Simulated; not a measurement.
# Ce4Se3P4, PBE: a self-consistent calculation at fixed positions

Program: an electronic-structure code (development build), plane waves with its own PAW datasets. The cell is a known structure type with other elements put in, then strained and with its atoms displaced. It was generated, and needn't be a real material.

## Input

Lengths are in Å, energies in eV and positions fractional. Keys for the starting density, mixing and convergence are left out.

```yaml
crystal:
  lattice:
    - [-9.027008, 0.036239, -0.105363]
    - [0.017231, -4.148789, -0.05824]
    - [0.07163, 2.16768, 6.825646]
  atoms:
    - { symbol: Ce, position: [0.998925, 0.998183, 0.006057] }
    - { symbol: Ce, position: [0.501336, 0.019534, 0.039218] }
    - { symbol: Ce, position: [0.76257, 0.706231, 0.38119] }
    - { symbol: Ce, position: [0.234965, 0.674316, 0.369381] }
    - { symbol: Se, position: [0.644998, 0.358878, 0.708733] }
    - { symbol: Se, position: [0.360459, 0.351613, 0.713334] }
    - { symbol: Se, position: [0.001708, 0.312971, 0.617715] }
    - { symbol: P, position: [0.757491, 0.082064, 0.17352] }
    - { symbol: P, position: [0.249747, 0.091842, 0.180178] }
    - { symbol: P, position: [0.999904, 0.587461, 0.173061] }
    - { symbol: P, position: [0.505384, 0.605149, 0.226564] }
kpoints:
  mp_grid: { grid: [2, 5, 3], shift: [0.5, 0.0, 0.5] }
magnetization:
  spin_polarized: false
scf:
  occupations: { method: fermi_dirac }
  lower_state_search: "off"
hamiltonian:
  pseudopotentials: { kind: paw }
  xc: pbe
basis:
  ecutwfc: 420
```

## Result

- Free energy: -45739.7614 eV per cell, -4158.1601 eV per atom (its zero depends on the PAW datasets)
- Energy extrapolated to zero smearing: -45739.7240 eV per cell
- Valence electrons: 116
- k-points at the start of the run: 15
- Spin: not polarised

Electrons near each atom are the smooth valence density's integral over a sphere (radii in Å: Ce 1.40, Se 1.40, P 1.39). The spheres may overlap, only waves up to 11 Å⁻¹ are summed, and the values aren't ionic charges.

| Atom | Electrons |
|---|---|
| Ce 1 | 9.86 |
| Ce 2 | 9.82 |
| Ce 3 | 9.65 |
| Ce 4 | 9.71 |
| Se 5 | 14.90 |
| Se 6 | 14.90 |
| Se 7 | 14.90 |
| P 8 | 5.14 |
| P 9 | 5.20 |
| P 10 | 5.32 |
| P 11 | 5.12 |

Long-wave Fourier components of the smooth valence density, as its integral over the cell times exp(-iG·r), in electrons:

| h k l | d, Å | Re | Im |
|---|---|---|---|
| 1 0 0 | 9.025 | -1.79 | 0.48 |
| 0 0 1 | 6.793 | -6.30 | 6.51 |
| 1 0 -1 | 5.490 | -5.18 | 6.20 |
| 1 0 1 | 5.367 | -6.12 | -7.05 |
| 2 0 0 | 4.512 | 7.89 | -0.30 |
| 0 1 -1 | 3.998 | -11.6 | 20.5 |
| 0 1 0 | 3.936 | -11.8 | -19.9 |
| 2 0 -1 | 3.800 | 13.1 | -9.36 |
| 2 0 1 | 3.718 | 12.0 | 10.4 |
| 1 -1 1 | 3.657 | 5.44 | 1.04 |
| 1 1 -1 | 3.654 | 3.78 | -1.61 |
| 1 -1 0 | 3.628 | 5.01 | -1.41 |
| 1 1 0 | 3.588 | 3.34 | 2.97 |
| 0 0 2 | 3.397 | -15.7 | -21.2 |

This state isn't known to be the ground state.
